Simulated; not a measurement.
# Ru4Se8, PBE: a self-consistent calculation at fixed positions

Program: an electronic-structure code (development build), plane waves with its own PAW datasets. The cell is a slab in vacuum. It was generated, and needn't be a real material.

## Input

Lengths are in Å, energies in eV and positions fractional. Keys for the starting density, mixing and convergence are left out.

```yaml
crystal:
  lattice:
    - [5.974318, 0.0, 0.0]
    - [0.000181, 5.974128, 0.0]
    - [0.0, 0.0, 17.253448]
  atoms:
    - { symbol: Ru, position: [0.977433, 0.002245, 0.264095] }
    - { symbol: Ru, position: [0.493629, 0.481578, 0.26164] }
    - { symbol: Ru, position: [0.00446, 0.510319, 0.088808] }
    - { symbol: Ru, position: [0.51695, 0.991465, 0.085723] }
    - { symbol: Se, position: [0.367667, 0.389289, 0.04883] }
    - { symbol: Se, position: [0.890022, 0.112965, 0.134403] }
    - { symbol: Se, position: [0.628502, 0.878744, 0.304415] }
    - { symbol: Se, position: [0.12619, 0.628982, 0.216926] }
    - { symbol: Se, position: [0.613124, 0.615062, 0.129985] }
    - { symbol: Se, position: [0.116408, 0.878604, 0.045905] }
    - { symbol: Se, position: [0.371358, 0.109831, 0.220753] }
    - { symbol: Se, position: [0.86607, 0.391297, 0.293242] }
kpoints:
  mp_grid: { grid: [3, 3, 1], shift: [0.0, 0.0, 0.0] }
magnetization:
  spin_polarized: false
scf:
  occupations: { method: fermi_dirac }
  lower_state_search: "off"
hamiltonian:
  pseudopotentials: { kind: paw }
  xc: pbe
basis:
  ecutwfc: 420
```

## Result

- Free energy: -67266.7850 eV per cell, -5605.5654 eV per atom (its zero depends on the PAW datasets)
- Energy extrapolated to zero smearing: -67266.7159 eV per cell
- Valence electrons: 192
- k-points at the start of the run: 5
- Spin: not polarised

Electrons near each atom are the smooth valence density's integral over a sphere (radii in Å: Ru 1.40, Se 1.40). The spheres may overlap, only waves up to 11 Å⁻¹ are summed, and the values aren't ionic charges.

| Atom | Electrons |
|---|---|
| Ru 1 | 15.34 |
| Ru 2 | 15.26 |
| Ru 3 | 15.28 |
| Ru 4 | 15.11 |
| Se 5 | 15.10 |
| Se 6 | 15.19 |
| Se 7 | 15.13 |
| Se 8 | 15.18 |
| Se 9 | 15.18 |
| Se 10 | 15.08 |
| Se 11 | 15.12 |
| Se 12 | 15.19 |

Long-wave Fourier components of the smooth valence density, as its integral over the cell times exp(-iG·r), in electrons:

| h k l | d, Å | Re | Im |
|---|---|---|---|
| 0 0 1 | 17.253 | 72.3 | -141 |
| 0 0 2 | 8.627 | -46.1 | -63.0 |
| 1 0 0 | 5.974 | 0.91 | 1.31 |
| 0 1 0 | 5.974 | 0.00 | 2.80 |
| 0 0 3 | 5.751 | 6.39 | 0.73 |
| 1 0 1 | 5.645 | 11.1 | -16.7 |
| 1 0 -1 | 5.645 | -7.85 | -15.7 |
| 0 1 1 | 5.645 | -0.45 | 2.10 |
| 0 1 -1 | 5.645 | -2.06 | 2.15 |
| 1 0 2 | 4.912 | -11.9 | -18.6 |
| 1 0 -2 | 4.912 | 11.3 | -14.6 |
| 0 1 2 | 4.911 | 1.04 | 4.75 |
| 0 1 -2 | 4.911 | -1.54 | 0.80 |
| 0 0 4 | 4.313 | 20.1 | -53.1 |

This state isn't known to be the ground state.
